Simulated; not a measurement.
# F2O4S2Cs2, a composed functional: a self-consistent calculation at fixed positions

Program: an electronic-structure code (development build), plane waves with its own PAW datasets. The cell is a known structure type with other elements put in, at an estimated volume. It was generated, and needn't be a real material.

## Input

Lengths are in Å, energies in eV and positions fractional. Keys for the starting density, mixing and convergence are left out.

```yaml
crystal:
  lattice:
    - [7.259265, 0.0, 0.0]
    - [0.0, 5.963696, 0.0]
    - [-1.425942, 0.0, 4.699231]
  atoms:
    - { symbol: F, position: [0.8754, 0.25, 0.7676] }
    - { symbol: F, position: [0.1246, 0.75, 0.2324] }
    - { symbol: O, position: [0.6963, 0.0418, 0.3311] }
    - { symbol: O, position: [0.3037, 0.5418, 0.6689] }
    - { symbol: O, position: [0.3037, 0.9582, 0.6689] }
    - { symbol: O, position: [0.6963, 0.4582, 0.3311] }
    - { symbol: S, position: [0.83, 0.25, 0.4204] }
    - { symbol: S, position: [0.17, 0.75, 0.5796] }
    - { symbol: Cs, position: [0.28592, 0.25, 0.1555] }
    - { symbol: Cs, position: [0.71408, 0.75, 0.8445] }
kpoints:
  mp_grid: { grid: [3, 3, 4], shift: [0.0, 0.0, 0.0] }
magnetization:
  spin_polarized: false
scf:
  occupations: { method: fermi_dirac, width: 0.0107 }
  lower_state_search: "off"
hamiltonian:
  pseudopotentials: { kind: paw }
  xc: { exchange: pbe, correlation: vwn5 }
basis:
  ecutwfc: 420
```

## Result

- Free energy: -17245.7159 eV per cell, -1724.5716 eV per atom (its zero depends on the PAW datasets)
- Energy extrapolated to zero smearing: -17245.7159 eV per cell
- Valence electrons: 68
- k-points at the start of the run: 14
- Spin: not polarised

Electrons near each atom are the smooth valence density's integral over a sphere (radii in Å: F 0.96, O 0.95, S 1.32, Cs 1.40). The spheres may overlap, only waves up to 11 Å⁻¹ are summed, and the values aren't ionic charges.

| Atom | Electrons |
|---|---|
| F 1 | 6.80 |
| F 2 | 6.80 |
| O 3 | 5.81 |
| O 4 | 5.81 |
| O 5 | 5.81 |
| O 6 | 5.81 |
| S 7 | 7.46 |
| S 8 | 7.46 |
| Cs 9 | 6.73 |
| Cs 10 | 6.73 |

Long-wave Fourier components of the smooth valence density, as the integral over the cell of the density times exp(-iG·r), in electrons:

| h k l | d, Å | Re | Im |
|---|---|---|---|
| 1 0 0 | 6.947 | 3.37 | 0.00 |
| 0 0 1 | 4.699 | -9.93 | 0.00 |
| 1 0 -1 | 4.554 | -3.74 | 0.00 |
| 1 1 0 | 4.525 | 10.2 | 0.00 |
| 1 -1 0 | 4.525 | -10.2 | 0.00 |
| 0 1 1 | 3.691 | -2.98 | 0.00 |
| 0 1 -1 | 3.691 | 2.98 | 0.00 |
| 1 1 -1 | 3.619 | -20.4 | 0.00 |
| 1 -1 -1 | 3.619 | 20.4 | 0.00 |
| 2 0 0 | 3.473 | -25.2 | 0.00 |
| 1 0 1 | 3.454 | 4.74 | 0.00 |
| 2 0 -1 | 3.286 | 22.6 | 0.00 |
| 2 1 0 | 3.001 | 14.5 | 0.00 |
| 2 -1 0 | 3.001 | -14.5 | 0.00 |

This state isn't known to be the ground state.
